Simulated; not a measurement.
# Cl6Ce6B2C2, PBE: a self-consistent calculation at fixed positions

Program: an electronic-structure code (development build), plane waves with its own PAW datasets. The cell is a known structure type with other elements put in, at an estimated volume. It was generated, and needn't be a real material.

## Input

Lengths are in Å, energies in eV and positions fractional. Keys for the starting density, mixing and convergence are left out.

```yaml
crystal:
  lattice:
    - [8.19428, 0.0, 0.0]
    - [0.0, 3.8778, 0.0]
    - [-2.124021, 0.0, 11.113428]
  atoms:
    - { symbol: Cl, position: [0.6459, 0.75, 0.59389] }
    - { symbol: Cl, position: [0.3541, 0.25, 0.40611] }
    - { symbol: Ce, position: [0.28168, 0.75, 0.59927] }
    - { symbol: Ce, position: [0.71832, 0.25, 0.40073] }
    - { symbol: Cl, position: [0.0917, 0.25, 0.12468] }
    - { symbol: Cl, position: [0.9083, 0.75, 0.87532] }
    - { symbol: Ce, position: [0.61087, 0.25, 0.80914] }
    - { symbol: Ce, position: [0.38913, 0.75, 0.19086] }
    - { symbol: Cl, position: [0.0235, 0.25, 0.63356] }
    - { symbol: Cl, position: [0.9765, 0.75, 0.36644] }
    - { symbol: Ce, position: [0.2036, 0.25, 0.88607] }
    - { symbol: Ce, position: [0.7964, 0.75, 0.11393] }
    - { symbol: B, position: [0.5286, 0.25, 0.0399] }
    - { symbol: B, position: [0.4714, 0.75, 0.9601] }
    - { symbol: C, position: [0.3931, 0.75, 0.8168] }
    - { symbol: C, position: [0.6069, 0.25, 0.1832] }
kpoints:
  mp_grid: { grid: [3, 5, 2], shift: [0.0, 0.0, 0.0] }
magnetization:
  spin_polarized: false
scf:
  occupations: { method: cold, width: 0.222 }
  lower_state_search: "off"
hamiltonian:
  pseudopotentials: { kind: paw }
  xc: pbe
basis:
  ecutwfc: 420
```

## Result

- Free energy: -46764.8876 eV per cell, -2922.8055 eV per atom (its zero depends on the PAW datasets)
- Energy extrapolated to zero smearing: -46764.7180 eV per cell
- Valence electrons: 128
- k-points at the start of the run: 12
- Spin: not polarised

Electrons near each atom are the smooth valence density's integral over a sphere (radii in Å: Cl 1.28, Ce 1.40, B 1.15, C 1.06). The spheres may overlap, only waves up to 11 Å⁻¹ are summed, and the values aren't ionic charges.

| Atom | Electrons |
|---|---|
| Cl 1 | 6.24 |
| Cl 2 | 6.24 |
| Ce 3 | 9.33 |
| Ce 4 | 9.33 |
| Cl 5 | 6.25 |
| Cl 6 | 6.25 |
| Ce 7 | 9.33 |
| Ce 8 | 9.33 |
| Cl 9 | 6.24 |
| Cl 10 | 6.24 |
| Ce 11 | 9.31 |
| Ce 12 | 9.31 |
| B 13 | 2.85 |
| B 14 | 2.85 |
| C 15 | 3.79 |
| C 16 | 3.79 |

Long-wave Fourier components of the smooth valence density, as its integral over the cell times exp(-iG·r), in electrons:

| h k l | d, Å | Re | Im |
|---|---|---|---|
| 0 0 1 | 11.113 | 5.01 | 0.00 |
| 1 0 0 | 8.049 | -9.90 | 0.00 |
| 1 0 -1 | 7.191 | -7.84 | 0.00 |
| 1 0 1 | 6.005 | 6.90 | 0.00 |
| 0 0 2 | 5.557 | -2.35 | 0.00 |
| 1 0 -2 | 5.036 | 7.65 | 0.00 |
| 1 0 2 | 4.218 | 2.02 | 0.00 |
| 2 0 -1 | 4.034 | -3.92 | 0.00 |
| 2 0 0 | 4.024 | -5.76 | 0.00 |
| 0 0 3 | 3.704 | -14.0 | 0.00 |
| 0 1 1 | 3.661 | 1.39 | 0.00 |
| 0 1 -1 | 3.661 | -1.39 | 0.00 |
| 1 0 -3 | 3.634 | -5.69 | 0.00 |
| 2 0 -2 | 3.596 | -2.36 | 0.00 |

This state isn't known to be the ground state.
